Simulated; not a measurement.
# Dy2N2Te2, PBE: a self-consistent calculation at fixed positions

Program: an electronic-structure code (development build), plane waves with its own PAW datasets. The cell is a known structure type with other elements put in, then strained and with its atoms displaced. It was generated, and needn't be a real material.

## Input

Lengths are in Å, energies in eV and positions fractional. Keys for the starting density, mixing and convergence are left out.

```yaml
crystal:
  lattice:
    - [4.019631, 0.013954, 0.034848]
    - [0.013954, 3.942694, 0.034116]
    - [0.066684, 0.065282, 7.493034]
  atoms:
    - { symbol: Dy, position: [0.477043, 0.019175, 0.156283] }
    - { symbol: Dy, position: [0.001207, 0.47598, 0.852115] }
    - { symbol: "N", position: [0.061611, 0.996507, 0.003434] }
    - { symbol: "N", position: [0.541461, 0.490961, 0.994747] }
    - { symbol: Te, position: [0.50001, 0.012923, 0.635937] }
    - { symbol: Te, position: [0.017967, 0.480134, 0.374657] }
kpoints:
  mp_grid: { grid: [5, 5, 3], shift: [0.5, 0.0, 0.0] }
magnetization:
  spin_polarized: false
scf:
  occupations: { method: fermi_dirac }
  lower_state_search: "off"
hamiltonian:
  pseudopotentials: { kind: paw }
  xc: pbe
basis:
  ecutwfc: 420
```

## Result

- Free energy: -35935.7354 eV per cell, -5989.2892 eV per atom (its zero depends on the PAW datasets)
- Energy extrapolated to zero smearing: -35935.1998 eV per cell
- Valence electrons: 82
- k-points at the start of the run: 38
- Spin: not polarised

Electrons near each atom are the smooth valence density's integral over a sphere (radii in Å: Dy 1.40, N 1.02, Te 1.40). The spheres may overlap, only waves up to 11 Å⁻¹ are summed, and the values aren't ionic charges.

| Atom | Electrons |
|---|---|
| Dy 1 | 18.20 |
| Dy 2 | 18.17 |
| N 3 | 4.77 |
| N 4 | 4.74 |
| Te 5 | 14.02 |
| Te 6 | 14.03 |

Long-wave Fourier components of the smooth valence density, as its integral over the cell times exp(-iG·r), in electrons:

| h k l | d, Å | Re | Im |
|---|---|---|---|
| 0 0 1 | 7.491 | 10.9 | 0.15 |
| 1 0 0 | 4.019 | -0.08 | -4.09 |
| 0 1 0 | 3.942 | 0.11 | -6.56 |
| 0 0 2 | 3.746 | -3.28 | 0.71 |
| 1 0 1 | 3.568 | -2.48 | 6.28 |
| 1 0 -1 | 3.516 | 2.58 | -7.88 |
| 0 1 1 | 3.514 | -0.07 | -8.29 |
| 0 1 -1 | 3.464 | -0.08 | 6.52 |
| 1 1 0 | 2.824 | -35.4 | -3.25 |
| 1 -1 0 | 2.805 | -34.7 | -2.22 |
| 1 0 2 | 2.764 | 1.52 | 39.5 |
| 0 1 2 | 2.739 | -1.52 | -38.3 |
| 1 0 -2 | 2.717 | 2.78 | -38.3 |
| 0 1 -2 | 2.692 | -3.05 | 39.9 |

This state isn't known to be the ground state.
